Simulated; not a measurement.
# KSiF6, PBE: a self-consistent calculation at fixed positions

Program: an electronic-structure code (development build), plane waves with its own PAW datasets. The cell is a crystal's, with a point defect. It was generated, and needn't be a real material.

## Input

Lengths are in Å, energies in eV and positions fractional. Keys for the starting density, mixing and convergence are left out.

```yaml
crystal:
  lattice:
    - [-0.028805, 4.035899, 4.036356]
    - [4.149297, 0.034143, 3.973407]
    - [4.181992, 4.005645, 0.001449]
  atoms:
    - { symbol: K, position: [0.240056, 0.248157, 0.249273] }
    - { symbol: Si, position: [0.993988, 0.989081, 0.005146] }
    - { symbol: F, position: [0.801575, 0.208331, 0.18359] }
    - { symbol: F, position: [0.201301, 0.802988, 0.215809] }
    - { symbol: F, position: [0.203451, 0.798743, 0.788795] }
    - { symbol: F, position: [0.8111, 0.176855, 0.795025] }
    - { symbol: F, position: [0.209773, 0.2179, 0.769443] }
    - { symbol: F, position: [0.807127, 0.782178, 0.200815] }
kpoints:
  mp_grid: { grid: [4, 4, 4], shift: [0.5, 0.0, 0.5] }
magnetization:
  spin_polarized: false
scf:
  occupations: { method: fermi_dirac }
  lower_state_search: "off"
hamiltonian:
  pseudopotentials: { kind: paw }
  xc: pbe
total_charge: 1
basis:
  ecutwfc: 420
```

## Result

- Free energy: -7025.9427 eV per cell, -878.2428 eV per atom (its zero depends on the PAW datasets)
- Energy extrapolated to zero smearing: -7025.7547 eV per cell
- Valence electrons: 54
- k-points at the start of the run: 32
- Spin: not polarised

Electrons near each atom are the smooth valence density's integral over a sphere (radii in Å: K 1.40, Si 1.40, F 0.96). The spheres may overlap, only waves up to 11 Å⁻¹ are summed, and the values aren't ionic charges.

| Atom | Electrons |
|---|---|
| K 1 | 7.78 |
| Si 2 | 8.98 |
| F 3 | 6.65 |
| F 4 | 6.64 |
| F 5 | 6.62 |
| F 6 | 6.70 |
| F 7 | 6.56 |
| F 8 | 6.72 |

Long-wave Fourier components of the smooth valence density, as its integral over the cell times exp(-iG·r), in electrons:

| h k l | d, Å | Re | Im |
|---|---|---|---|
| 1 0 0 | 4.736 | 14.3 | -7.03 |
| 1 1 1 | 4.692 | 11.3 | 7.15 |
| 0 0 1 | 4.687 | 11.8 | -6.30 |
| 0 1 0 | 4.638 | 12.9 | -6.28 |
| 0 1 1 | 4.180 | 9.66 | 0.81 |
| 1 1 0 | 4.003 | 9.00 | 0.13 |
| 1 0 1 | 4.003 | 9.51 | 1.67 |
| 1 0 -1 | 2.913 | -1.18 | 2.55 |
| 1 1 2 | 2.893 | -1.77 | 1.12 |
| 1 -1 0 | 2.889 | -0.26 | 0.42 |
| 1 2 1 | 2.870 | -2.00 | 0.53 |
| 2 1 1 | 2.854 | -1.54 | 1.72 |
| 0 1 -1 | 2.808 | -1.85 | -0.92 |
| 1 -1 -1 | 2.514 | 0.22 | 4.12 |

This state isn't known to be the ground state.
